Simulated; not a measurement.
# F3KMnPt3Lu, r2SCAN +U: a self-consistent calculation at fixed positions

Program: an electronic-structure code (development build), plane waves with its own PAW datasets. The cell is a stack of two films. It was generated, and needn't be a real material.

## Input

Lengths are in Å, energies in eV and positions fractional. Keys for the starting density, mixing and convergence are left out.

```yaml
crystal:
  lattice:
    - [4.18894, -0.020083, 0.185386]
    - [0.020083, -4.03512, -0.020543]
    - [0.418456, 0.04637, 9.432944]
  atoms:
    - { symbol: F, position: [0.301518, 0.576133, 0.36013] }
    - { symbol: F, position: [0.808271, 0.564943, 0.112122] }
    - { symbol: F, position: [0.808902, 0.071157, 0.363762] }
    - { symbol: K, position: [0.303818, 0.079123, 0.11389] }
    - { symbol: Mn, position: [0.779148, 0.564028, 0.354837] }
    - { symbol: Pt, position: [0.39227, 0.198651, 0.636586] }
    - { symbol: Pt, position: [0.925511, 0.731993, 0.645604] }
    - { symbol: Pt, position: [0.407142, 0.69941, 0.851496] }
    - { symbol: Lu, position: [0.907368, 0.223152, 0.853829] }
kpoints:
  mp_grid: { grid: [4, 5, 2], shift: [0.5, 0.0, 0.5] }
magnetization:
  spin_polarized: false
scf:
  occupations: { method: fermi_dirac }
  lower_state_search: "off"
hamiltonian:
  pseudopotentials: { kind: paw }
  xc: r2scan
  hubbard:
    projectors: all-electron-ortho-atomic
    sites: [{ species: Mn, l: d, u_eff: 1.07 }]
basis:
  ecutwfc: 500
```

## Result

- Free energy: -60230.4043 eV per cell, -6692.2671 eV per atom (its zero depends on the PAW datasets)
- Energy extrapolated to zero smearing: -60230.2905 eV per cell
- Valence electrons: 124
- k-points at the start of the run: 20
- Spin: not polarised

Electrons near each atom are the smooth valence density's integral over a sphere (radii in Å: F 0.96, K 1.40, Mn 1.40, Pt 1.40, Lu 1.40). The spheres may overlap, only waves up to 11 Å⁻¹ are summed, and the values aren't ionic charges.

| Atom | Electrons |
|---|---|
| F 1 | 6.71 |
| F 2 | 6.67 |
| F 3 | 6.72 |
| K 4 | 7.89 |
| Mn 5 | 14.20 |
| Pt 6 | 16.84 |
| Pt 7 | 16.92 |
| Pt 8 | 17.06 |
| Lu 9 | 22.95 |

Eigenvalues of the Hubbard occupation matrices (for one spin):

- Mn 5 3d: 0.12 0.13 0.50 0.97 0.98

Long-wave Fourier components of the smooth valence density, as its integral over the cell times exp(-iG·r), in electrons:

| h k l | d, Å | Re | Im |
|---|---|---|---|
| 0 0 1 | 9.405 | -3.12 | 27.4 |
| 0 0 2 | 4.702 | -18.9 | 17.5 |
| 1 0 0 | 4.176 | 9.31 | 12.4 |
| 0 1 0 | 4.035 | -9.24 | -1.68 |
| 1 0 1 | 3.949 | 9.15 | 0.47 |
| 0 1 -1 | 3.722 | -3.98 | -16.8 |
| 1 0 -1 | 3.697 | -6.10 | -6.70 |
| 0 1 1 | 3.694 | 11.4 | 2.78 |
| 1 0 2 | 3.270 | -18.3 | 2.61 |
| 0 0 3 | 3.135 | 6.42 | 1.63 |
| 0 1 -2 | 3.078 | 0.05 | 10.5 |
| 0 1 2 | 3.046 | 4.75 | -12.0 |
| 1 0 -2 | 2.994 | 11.8 | -8.99 |
| 1 1 0 | 2.917 | -0.18 | -12.6 |

This state isn't known to be the ground state.
